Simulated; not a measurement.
# C4Cl12F12B4, r2SCAN: a self-consistent calculation at fixed positions

Program: an electronic-structure code (development build), plane waves with its own PAW datasets. The cell is a slab in vacuum. It was generated, and needn't be a real material.

## Input

Lengths are in Å, energies in eV and positions fractional. Keys for the starting density, mixing and convergence are left out.

```yaml
crystal:
  lattice:
    - [6.2491, 0.0, 0.0]
    - [-0.231557, 7.26307, 0.0]
    - [0.0, 0.0, 22.412692]
  atoms:
    - { symbol: C, position: [0.251897, 0.399575, 0.033807] }
    - { symbol: C, position: [0.241327, 0.554321, 0.360429] }
    - { symbol: C, position: [0.756933, 0.731839, 0.12903] }
    - { symbol: C, position: [0.752671, 0.902409, 0.454573] }
    - { symbol: Cl, position: [0.204412, 0.43864, 0.234575] }
    - { symbol: Cl, position: [0.202863, 0.614946, 0.554843] }
    - { symbol: Cl, position: [0.796624, 0.133513, 0.145372] }
    - { symbol: Cl, position: [0.797365, 0.31132, 0.469405] }
    - { symbol: Cl, position: [0.802045, 0.851053, 0.263311] }
    - { symbol: Cl, position: [0.792817, 0.025157, 0.584826] }
    - { symbol: Cl, position: [0.186262, 0.957534, 0.020813] }
    - { symbol: Cl, position: [0.199305, 0.134313, 0.33779] }
    - { symbol: F, position: [0.021831, 0.390609, 0.043795] }
    - { symbol: F, position: [0.016358, 0.589408, 0.368153] }
    - { symbol: F, position: [0.982184, 0.721572, 0.124082] }
    - { symbol: F, position: [0.942625, 0.877835, 0.444572] }
    - { symbol: Cl, position: [0.655821, 0.349581, 0.301099] }
    - { symbol: Cl, position: [0.644916, 0.537416, 0.620249] }
    - { symbol: Cl, position: [0.377394, 0.927882, 0.197161] }
    - { symbol: Cl, position: [0.385651, 0.123483, 0.507865] }
    - { symbol: B, position: [0.323047, 0.365329, 0.31246] }
    - { symbol: B, position: [0.316828, 0.563988, 0.631768] }
    - { symbol: B, position: [0.687003, 0.914154, 0.179516] }
    - { symbol: B, position: [0.680363, 0.113847, 0.504607] }
    - { symbol: F, position: [0.31106, 0.528121, 0.019814] }
    - { symbol: F, position: [0.320456, 0.729491, 0.337079] }
    - { symbol: F, position: [0.698442, 0.743964, 0.076707] }
    - { symbol: F, position: [0.685554, 0.942317, 0.399569] }
    - { symbol: F, position: [0.679536, 0.553379, 0.146385] }
    - { symbol: F, position: [0.693863, 0.752074, 0.474332] }
    - { symbol: F, position: [0.317247, 0.349104, 0.089435] }
    - { symbol: F, position: [0.309101, 0.532396, 0.410047] }
kpoints:
  mp_grid: { grid: [3, 3, 1], shift: [0.5, 0.5, 0.0] }
magnetization:
  spin_polarized: false
scf:
  occupations: { method: fermi_dirac }
  lower_state_search: "off"
hamiltonian:
  pseudopotentials: { kind: paw }
  xc: r2scan
basis:
  ecutwfc: 500
```

## Result

- Free energy: -24341.2771 eV per cell, -760.6649 eV per atom (its zero depends on the PAW datasets)
- Energy extrapolated to zero smearing: -24340.8858 eV per cell
- Valence electrons: 196
- k-points at the start of the run: 5
- Spin: not polarised

Electrons near each atom are the smooth valence density's integral over a sphere (radii in Å: C 1.06, Cl 1.28, F 0.96, B 1.15). The spheres may overlap, only waves up to 11 Å⁻¹ are summed, and the values aren't ionic charges.

| Atom | Electrons |
|---|---|
| C 1 | 6.66 |
| C 2 | 5.53 |
| C 3 | 5.52 |
| C 4 | 6.59 |
| Cl 5 | 6.13 |
| Cl 6 | 6.14 |
| Cl 7 | 6.21 |
| Cl 8 | 6.31 |
| Cl 9 | 6.06 |
| Cl 10 | 6.16 |
| Cl 11 | 5.95 |
| Cl 12 | 6.17 |
| F 13 | 6.73 |
| F 14 | 6.78 |
| F 15 | 6.81 |
| F 16 | 7.05 |
| Cl 17 | 6.06 |
| Cl 18 | 6.07 |
| Cl 19 | 6.11 |
| Cl 20 | 6.27 |
| B 21 | 2.75 |
| B 22 | 2.22 |
| B 23 | 2.84 |
| B 24 | 3.07 |
| F 25 | 7.23 |
| F 26 | 6.77 |
| F 27 | 7.01 |
| F 28 | 6.88 |
| F 29 | 6.80 |
| F 30 | 7.03 |
| F 31 | 6.81 |
| F 32 | 7.04 |

Long-wave Fourier components of the smooth valence density, as its integral over the cell times exp(-iG·r), in electrons:

| h k l | d, Å | Re | Im |
|---|---|---|---|
| 0 0 1 | 22.413 | -26.5 | -83.1 |
| 0 0 2 | 11.206 | 34.7 | -18.4 |
| 0 0 3 | 7.471 | 1.20 | -32.2 |
| 0 1 0 | 7.263 | -16.6 | 22.7 |
| 0 1 1 | 6.909 | -0.64 | -1.56 |
| 0 1 -1 | 6.909 | -23.3 | -11.2 |
| 1 0 0 | 6.246 | 1.01 | 4.04 |
| 0 1 2 | 6.095 | 0.94 | 9.47 |
| 0 1 -2 | 6.095 | -0.66 | -5.80 |
| 1 0 1 | 6.017 | 5.07 | -18.4 |
| 1 0 -1 | 6.017 | 7.69 | -11.9 |
| 0 0 4 | 5.603 | -14.0 | -17.1 |
| 1 0 2 | 5.456 | 21.8 | 3.64 |
| 1 0 -2 | 5.456 | -9.93 | -2.93 |

This state isn't known to be the ground state.
